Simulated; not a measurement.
# AgDy, a composed functional: a self-consistent calculation at fixed positions

Program: an electronic-structure code (development build), plane waves with its own PAW datasets. The cell is a known structure type with other elements put in, at an estimated volume. It was generated, and needn't be a real material.

## Input

Lengths are in Å, energies in eV and positions fractional. Keys for the starting density, mixing and convergence are left out.

```yaml
crystal:
  lattice:
    - [3.493752, 0.0, 0.0]
    - [0.0, 3.493752, 0.0]
    - [0.0, 0.0, 3.493752]
  atoms:
    - { symbol: Ag, position: [0.5, 0.5, 0.5] }
    - { symbol: Dy, position: [0.0, 0.0, 0.0], spin: 5.0 }
kpoints:
  mp_grid: { grid: [3, 3, 3], shift: [0, 0, 0] }
magnetization:
  spin_polarized: true
scf:
  occupations: { method: fermi_dirac, width: 0.0878 }
hamiltonian:
  pseudopotentials: { kind: paw }
  xc:
    exchange: pbe
    correlation: pbe
    exx: { coeff: 0.41, omega: 0.276 }
basis:
  ecutwfc: 420
```

## Result

The hybrid ran on the mesh above. Its free energy and density were then corrected to a 5×5×5 mesh, by adding the change that a PBE run showed between the two meshes.

- Free energy: -18203.6388 eV per cell, -9101.8194 eV per atom (its zero depends on the PAW datasets)
- Valence electrons: 39
- Spin: collinear
- Total spin moment of the cell: about 4.8 μB

Electrons near each atom are the smooth valence density's integral over a sphere (radii in Å: Ag 1.40, Dy 1.40). The spheres may overlap, only waves up to 11 Å⁻¹ are summed, and the values aren't ionic charges. The spin moments are the program's own, from other spheres that don't overlap.

| Atom | Electrons | Spin moment, μB |
|---|---|---|
| Ag 1 | 18.30 | 0.08 |
| Dy 2 | 17.75 | 5.20 |

Long-wave Fourier components of the smooth valence density, as its integral over the cell times exp(-iG·r), in electrons:

| h k l | d, Å | Re | Im |
|---|---|---|---|
| 0 0 1 | 3.494 | -0.23 | 0.00 |
| 0 1 0 | 3.494 | -0.26 | 0.00 |
| 1 0 0 | 3.494 | -0.23 | 0.00 |
| 0 1 1 | 2.470 | 21.4 | 0.00 |
| 0 1 -1 | 2.470 | 21.4 | 0.00 |
| 1 0 1 | 2.470 | 21.3 | 0.00 |
| 1 0 -1 | 2.470 | 21.3 | 0.00 |
| 1 1 0 | 2.470 | 21.4 | 0.00 |
| 1 -1 0 | 2.470 | 21.4 | 0.00 |
| 1 1 1 | 2.017 | 0.32 | 0.00 |
| 1 1 -1 | 2.017 | 0.33 | 0.00 |
| 1 -1 1 | 2.017 | 0.32 | 0.00 |
| 1 -1 -1 | 2.017 | 0.33 | 0.00 |
| 0 0 2 | 1.747 | 13.8 | 0.00 |

This state isn't known to be the ground state. An open f shell has many self-consistent states, and a run often ends in a higher one.
